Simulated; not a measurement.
# F2S2Er2, r2SCAN: a self-consistent calculation at fixed positions

Program: an electronic-structure code (development build), plane waves with its own PAW datasets. The cell matches entry 1532174 of the Crystallography Open Database, at 0.987 times its volume per atom.

## Input

Lengths are in Å, energies in eV and positions fractional. Keys for the starting density, mixing and convergence are left out.

```yaml
crystal:
  lattice:
    - [3.729172, 0.0, 0.0]
    - [0.0, 3.729172, 0.0]
    - [0.0, 0.0, 6.782612]
  atoms:
    - { symbol: F, position: [0.75, 0.25, 0.0] }
    - { symbol: F, position: [0.25, 0.75, 0.0] }
    - { symbol: S, position: [0.25, 0.25, 0.6449] }
    - { symbol: S, position: [0.75, 0.75, 0.3551] }
    - { symbol: Er, position: [0.25, 0.25, 0.22864] }
    - { symbol: Er, position: [0.75, 0.75, 0.77136] }
kpoints:
  mp_grid: { grid: [5, 5, 3], shift: [0.0, 0.0, 0.0] }
magnetization:
  spin_polarized: false
scf:
  occupations: { method: fermi_dirac, width: 0.0604 }
  lower_state_search: standard
hamiltonian:
  pseudopotentials: { kind: paw }
  xc: r2scan
basis:
  ecutwfc: 500
```

## Result

- Free energy: -27636.5688 eV per cell, -4606.0948 eV per atom (its zero depends on the PAW datasets)
- Energy extrapolated to zero smearing: -27636.3695 eV per cell
- Valence electrons: 70
- k-points at the start of the run: 38 (the crystal's symmetry wasn't imposed)
- Spin: not polarised

Electrons near each atom are the smooth valence density's integral over a sphere (radii in Å: F 0.96, S 1.32, Er 1.40). The spheres may overlap, only waves up to 11 Å⁻¹ are summed, and the values aren't ionic charges.

| Atom | Electrons |
|---|---|
| F 1 | 6.77 |
| F 2 | 6.77 |
| S 3 | 5.44 |
| S 4 | 5.44 |
| Er 5 | 19.88 |
| Er 6 | 19.88 |

Long-wave Fourier components of the smooth valence density, as its integral over the cell times exp(-iG·r), in electrons:

| h k l | d, Å | Re | Im |
|---|---|---|---|
| 0 0 1 | 6.783 | 12.3 | 0.00 |
| 0 0 2 | 3.391 | -20.0 | 0.00 |
| 0 1 1 | 3.268 | -25.3 | 0.00 |
| 0 1 -1 | 3.268 | 25.3 | 0.00 |
| 1 0 1 | 3.268 | -25.3 | -0.02 |
| 1 0 -1 | 3.268 | 25.3 | 0.02 |
| 1 1 0 | 2.637 | -20.4 | -0.03 |
| 1 -1 0 | 2.637 | 20.4 | 0.03 |
| 0 1 2 | 2.509 | -10.2 | 0.00 |
| 0 1 -2 | 2.509 | 10.2 | 0.00 |
| 1 0 2 | 2.509 | -10.2 | 0.00 |
| 1 0 -2 | 2.509 | 10.2 | 0.00 |
| 1 1 1 | 2.458 | 8.50 | 0.00 |
| 1 1 -1 | 2.458 | 8.50 | 0.00 |

This state isn't known to be the ground state.
